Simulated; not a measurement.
# B2O6V2, RPBE +U: a self-consistent calculation at fixed positions

Program: an electronic-structure code (development build), plane waves with its own PAW datasets. The cell is a slab in vacuum. It was generated, and needn't be a real material.

## Input

Lengths are in Å, energies in eV and positions fractional. Keys for the starting density, mixing and convergence are left out.

```yaml
crystal:
  lattice:
    - [10.378215, 0.0, 0.0]
    - [-0.970586, 4.293252, 0.0]
    - [0.0, 0.0, 18.28982444]
  atoms:
    - { symbol: B, position: [0.450714, 0.816945, 0.53468398], spin: 0.0 }
    - { symbol: B, position: [0.117876, 0.612117, 0.48694436], spin: 0.0 }
    - { symbol: O, position: [0.446231, 0.513727, 0.53526071], spin: 0.0 }
    - { symbol: O, position: [0.542398, 0.997887, 0.50999525], spin: 0.0 }
    - { symbol: O, position: [0.693807, 0.583403, 0.4663964], spin: 0.0 }
    - { symbol: O, position: [0.12249, 0.966154, 0.49753121], spin: 0.0 }
    - { symbol: O, position: [0.015074, 0.417498, 0.51693856], spin: 0.0 }
    - { symbol: O, position: [0.211092, 0.551249, 0.46473929], spin: 0.0 }
    - { symbol: V, position: [0.936667, 0.031741, 0.46524132], spin: 2.0 }
    - { symbol: V, position: [0.28031, 0.212096, 0.51776269], spin: 2.0 }
kpoints:
  mp_grid: { grid: [2, 4, 1], shift: [0.5, 0.0, 0.0] }
magnetization:
  spin_polarized: true
scf:
  occupations: { method: gaussian, width: 0.114 }
hamiltonian:
  pseudopotentials: { kind: paw }
  xc: rpbe
  hubbard:
    projectors: all-electron-ortho-atomic
    sites: [{ species: V, l: d, u_eff: 5.83 }]
efield:
  axis: 3
  dipole_correction: true
basis:
  ecutwfc: 420
```

## Result

- Free energy: -9551.0372 eV per cell, -955.1037 eV per atom (its zero depends on the PAW datasets)
- Energy extrapolated to zero smearing: -9551.0369 eV per cell
- Valence electrons: 68
- k-points at the start of the run: 4
- Spin: collinear
- Total spin moment of the cell: about 4.0 μB

Electrons near each atom are the smooth valence density's integral over a sphere (radii in Å: B 1.15, O 0.95, V 1.40). The spheres may overlap, only waves up to 11 Å⁻¹ are summed, and the values aren't ionic charges. The spin moments are the program's own, from other spheres that don't overlap.

| Atom | Electrons | Spin moment, μB |
|---|---|---|
| B 1 | 5.43 | 0.01 |
| B 2 | 6.31 | 0.00 |
| O 3 | 5.86 | -0.04 |
| O 4 | 5.85 | -0.02 |
| O 5 | 5.16 | -1.38 |
| O 6 | 5.87 | -0.07 |
| O 7 | 5.92 | -0.01 |
| O 8 | 6.13 | -0.01 |
| V 9 | 11.75 | 2.15 |
| V 10 | 12.37 | 1.56 |

Long-wave Fourier components of the smooth valence density, as the integral over the cell of the density times exp(-iG·r), in electrons:

| h k l | d, Å | Re | Im |
|---|---|---|---|
| 0 0 1 | 18.290 | -66.3 | -1.24 |
| 1 0 0 | 10.123 | 6.42 | -15.1 |
| 0 0 2 | 9.145 | 61.3 | 2.30 |
| 1 0 1 | 8.857 | -3.83 | 10.7 |
| 1 0 -1 | 8.857 | -8.75 | 18.9 |
| 1 0 2 | 6.786 | 1.25 | -6.34 |
| 1 0 -2 | 6.786 | 10.6 | -21.8 |
| 0 0 3 | 6.097 | -53.8 | -3.03 |
| 1 0 3 | 5.223 | 1.08 | 2.48 |
| 1 0 -3 | 5.223 | -11.8 | 23.5 |
| 2 0 0 | 5.061 | 5.28 | -1.64 |
| 2 0 1 | 4.878 | -6.27 | 3.33 |
| 2 0 -1 | 4.878 | -4.00 | 0.23 |
| 0 0 4 | 4.572 | 44.8 | 3.35 |

This state isn't known to be the ground state.
